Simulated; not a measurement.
# Cu5Eu, r2SCAN: a self-consistent calculation at fixed positions

Program: an electronic-structure code (development build), plane waves with its own PAW datasets. The cell is a known structure type with other elements put in, at an estimated volume. It was generated, and needn't be a real material.

## Input

Lengths are in Å, energies in eV and positions fractional. Keys for the starting density, mixing and convergence are left out.

```yaml
crystal:
  lattice:
    - [2.59064532, 4.4871235, 0.0]
    - [-2.59064532, 4.4871235, 0.0]
    - [0.0, 0.0, 4.17038378]
  atoms:
    - { symbol: Cu, position: [0.5, 0.5, 0.5], spin: 1.0 }
    - { symbol: Cu, position: [0.5, 0.0, 0.5], spin: 1.0 }
    - { symbol: Cu, position: [0.0, 0.5, 0.5], spin: 1.0 }
    - { symbol: Eu, position: [0.0, 0.0, 0.0], spin: 7.0 }
    - { symbol: Cu, position: [0.3333, 0.3334, 0.0], spin: 1.0 }
    - { symbol: Cu, position: [0.6666, 0.6667, 0.0], spin: 1.0 }
kpoints:
  mp_grid: { grid: [4, 4, 4], shift: [0.0, 0.0, 0.5] }
magnetization:
  spin_polarized: true
scf:
  occupations: { method: cold, width: 0.2602 }
hamiltonian:
  pseudopotentials: { kind: paw }
  xc: r2scan
basis:
  ecutwfc: 500
```

## Result

- Free energy: -41936.6942 eV per cell, -6989.4490 eV per atom (its zero depends on the PAW datasets)
- Energy extrapolated to zero smearing: -41936.7310 eV per cell
- Valence electrons: 112
- k-points at the start of the run: 32 (the crystal's symmetry wasn't imposed)
- Spin: collinear
- Total spin moment of the cell: about 7.3 μB

Electrons near each atom are the smooth valence density's integral over a sphere (radii in Å: Cu 1.40, Eu 1.40). The spheres may overlap, only waves up to 11 Å⁻¹ are summed, and the values aren't ionic charges. The spin moments are the program's own, from other spheres that don't overlap.

| Atom | Electrons | Spin moment, μB |
|---|---|---|
| Cu 1 | 18.62 | 0.04 |
| Cu 2 | 18.62 | 0.04 |
| Cu 3 | 18.62 | 0.04 |
| Eu 4 | 14.76 | 6.75 |
| Cu 5 | 18.62 | 0.01 |
| Cu 6 | 18.62 | 0.01 |

Long-wave Fourier components of the smooth valence density, as its integral over the cell times exp(-iG·r), in electrons:

| h k l | d, Å | Re | Im |
|---|---|---|---|
| 0 1 0 | 4.487 | -20.8 | 0.01 |
| 1 0 0 | 4.487 | -20.8 | -0.01 |
| 1 1 0 | 4.487 | -20.7 | 0.00 |
| 0 0 1 | 4.170 | -4.10 | 0.00 |
| 0 1 1 | 3.055 | 9.88 | 0.00 |
| 0 1 -1 | 3.055 | 9.88 | 0.00 |
| 1 0 1 | 3.055 | 9.88 | 0.00 |
| 1 0 -1 | 3.055 | 9.88 | 0.00 |
| 1 1 1 | 3.055 | 9.89 | 0.00 |
| 1 1 -1 | 3.055 | 9.89 | 0.00 |
| 1 -1 0 | 2.591 | 22.0 | 0.02 |
| 1 2 0 | 2.591 | 22.0 | -0.01 |
| 2 1 0 | 2.591 | 22.0 | 0.01 |
| 0 2 0 | 2.244 | 31.9 | 0.01 |

A later search on this cell and these settings reached a state 1.1 meV per atom lower, so the state above isn't the ground state.
